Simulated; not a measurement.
# MnFe2Cr, PBE: a self-consistent calculation at fixed positions

Program: an electronic-structure code (development build), plane waves with its own PAW datasets. The cell is a known structure type with other elements put in, at an estimated volume, with no exact symmetry. It was generated, and needn't be a real material.

## Input

Lengths are in Å, energies in eV and positions fractional. Keys for the starting density, mixing and convergence are left out.

```yaml
crystal:
  lattice:
    - [0.20939623, 2.85802701, 3.11849618]
    - [3.17963421, -0.02682307, 2.92874883]
    - [3.16870934, 2.83596376, 0.13966975]
  atoms:
    - { symbol: Mn, position: [0.008990591, 0.998966174, 0.015831253], spin: 3.86, spin_axis: [0.0, 0.0, 1.0] }
    - { symbol: Fe, position: [0.254510282, 0.282313465, 0.229618979], spin: 3.43, spin_axis: [0.86603, 0.0, -0.5] }
    - { symbol: Fe, position: [0.501045033, 0.492132969, 0.48267555], spin: 3.43, spin_axis: [-0.86603, 0.0, -0.5] }
    - { symbol: Cr, position: [0.771992074, 0.746969864, 0.759198813], spin: 2.57, spin_axis: [0.0, 0.0, 1.0] }
kpoints:
  mp_grid: { grid: [5, 5, 5], shift: [0.0, 0.0, 0.0] }
magnetization:
  noncollinear: true
  spin_orbit: false
scf:
  occupations: { method: fermi_dirac, width: 0.0439 }
hamiltonian:
  pseudopotentials: { kind: paw }
  xc: pbe
basis:
  ecutwfc: 420
```

## Result

The moments were held by a constraint that the input above leaves out: spin_locking {"lock_directions": true}.

- Free energy: -16236.0684 eV per cell, -4059.0171 eV per atom (its zero depends on the PAW datasets)
- Energy extrapolated to zero smearing: -16236.0475 eV per cell
- Valence electrons: 61
- k-points at the start of the run: 63
- Spin: spinor wavefunctions
- Total spin moment of the cell: about (0.4, 0.0, -2.2) μB

Electrons near each atom are the smooth valence density's integral over a sphere (radii in Å: Mn 1.40, Fe 1.40, Cr 1.40). The spheres may overlap, only waves up to 11 Å⁻¹ are summed, and the values aren't ionic charges. The spin moments are the program's own, under a smooth weight round each atom that overlaps its neighbours', so an atom can show some of a neighbour's spin and they needn't add up to the total.

| Atom | Electrons | Spin moment (x, y, z), μB |
|---|---|---|
| Mn 1 | 14.70 | 0.02, 0.00, 0.00 |
| Fe 2 | 15.71 | 2.04, 0.00, -1.18 |
| Fe 3 | 15.78 | -1.71, 0.00, -1.00 |
| Cr 4 | 13.54 | -0.01, 0.00, -0.01 |

Long-wave Fourier components of the smooth valence density, as its integral over the cell times exp(-iG·r), in electrons:

| h k l | d, Å | Re | Im |
|---|---|---|---|
| 1 1 1 | 3.546 | -1.56 | -1.44 |
| 1 0 0 | 3.422 | 0.03 | -2.71 |
| 0 1 0 | 3.350 | -3.65 | -2.33 |
| 0 0 1 | 3.345 | 1.14 | -4.41 |
| 0 1 1 | 3.067 | 0.90 | 2.09 |
| 1 1 0 | 2.950 | 1.40 | 3.69 |
| 1 0 1 | 2.861 | 1.10 | 0.23 |
| 1 2 1 | 2.156 | 32.2 | -3.16 |
| 1 1 2 | 2.118 | 31.7 | -1.06 |
| 2 1 1 | 2.115 | 31.7 | -3.63 |
| 1 0 -1 | 2.097 | 31.9 | -2.58 |
| 1 -1 0 | 2.067 | 31.4 | -0.53 |
| 0 1 -1 | 1.998 | 30.0 | -1.92 |
| 1 2 2 | 1.869 | -0.83 | -5.81 |
